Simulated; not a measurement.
# Rh4Ta4Eu4, PBE: a self-consistent calculation at fixed positions

Program: an electronic-structure code (development build), plane waves with its own PAW datasets. The cell is a known structure type with other elements put in, then strained and with its atoms displaced. It was generated, and needn't be a real material.

## Input

Lengths are in Å, energies in eV and positions fractional. Keys for the starting density, mixing and convergence are left out.

```yaml
crystal:
  lattice:
    - [7.443021, -0.041197, 0.078014]
    - [-0.023748, 4.28222, 0.040337]
    - [0.093998, 0.084311, 8.802032]
  atoms:
    - { symbol: Rh, position: [0.275494, 0.228322, 0.387524] }
    - { symbol: Rh, position: [0.248629, 0.809757, 0.868012] }
    - { symbol: Rh, position: [0.758554, 0.295294, 0.167677] }
    - { symbol: Rh, position: [0.714865, 0.771135, 0.65987] }
    - { symbol: Ta, position: [0.090943, 0.189375, 0.071851] }
    - { symbol: Ta, position: [0.354, 0.78154, 0.60086] }
    - { symbol: Ta, position: [0.620874, 0.294284, 0.466487] }
    - { symbol: Ta, position: [0.868683, 0.706045, 0.92985] }
    - { symbol: Eu, position: [0.043115, 0.171014, 0.637272] }
    - { symbol: Eu, position: [0.479045, 0.709133, 0.150036] }
    - { symbol: Eu, position: [0.551016, 0.265533, 0.830303] }
    - { symbol: Eu, position: [0.93749, 0.754191, 0.340216] }
kpoints:
  mp_grid: { grid: [3, 4, 2], shift: [0.5, 0.0, 0.5] }
magnetization:
  spin_polarized: false
scf:
  occupations: { method: fermi_dirac, width: 0.068 }
  lower_state_search: "off"
hamiltonian:
  pseudopotentials: { kind: paw }
  xc: pbe
basis:
  ecutwfc: 420
```

## Result

- Free energy: -100379.6619 eV per cell, -8364.9718 eV per atom (its zero depends on the PAW datasets)
- Energy extrapolated to zero smearing: -100378.7825 eV per cell
- Valence electrons: 188
- k-points at the start of the run: 12
- Spin: not polarised

Electrons near each atom are the smooth valence density's integral over a sphere (radii in Å: Rh 1.40, Ta 1.40, Eu 1.40). The spheres may overlap, only waves up to 11 Å⁻¹ are summed, and the values aren't ionic charges.

| Atom | Electrons |
|---|---|
| Rh 1 | 16.19 |
| Rh 2 | 16.32 |
| Rh 3 | 16.31 |
| Rh 4 | 16.35 |
| Ta 5 | 10.96 |
| Ta 6 | 11.14 |
| Ta 7 | 10.99 |
| Ta 8 | 10.98 |
| Eu 9 | 14.86 |
| Eu 10 | 14.75 |
| Eu 11 | 14.85 |
| Eu 12 | 14.80 |

Long-wave Fourier components of the smooth valence density, as its integral over the cell times exp(-iG·r), in electrons:

| h k l | d, Å | Re | Im |
|---|---|---|---|
| 0 0 1 | 8.799 | -3.63 | 5.20 |
| 1 0 0 | 7.441 | -3.59 | 5.35 |
| 1 0 1 | 5.743 | 5.46 | -3.08 |
| 1 0 -1 | 5.623 | -4.23 | 8.74 |
| 0 0 2 | 4.400 | -7.06 | -4.49 |
| 0 1 0 | 4.281 | 6.89 | 1.21 |
| 0 1 1 | 3.879 | -20.0 | 19.3 |
| 1 0 2 | 3.823 | 23.3 | -9.63 |
| 0 1 -1 | 3.821 | 9.35 | -3.58 |
| 1 0 -2 | 3.752 | -14.1 | -12.5 |
| 1 -1 0 | 3.729 | 11.2 | -14.8 |
| 2 0 0 | 3.721 | -9.12 | -1.50 |
| 1 1 0 | 3.693 | 9.41 | -16.3 |
| 2 0 1 | 3.453 | 18.7 | -2.83 |

This state isn't known to be the ground state.
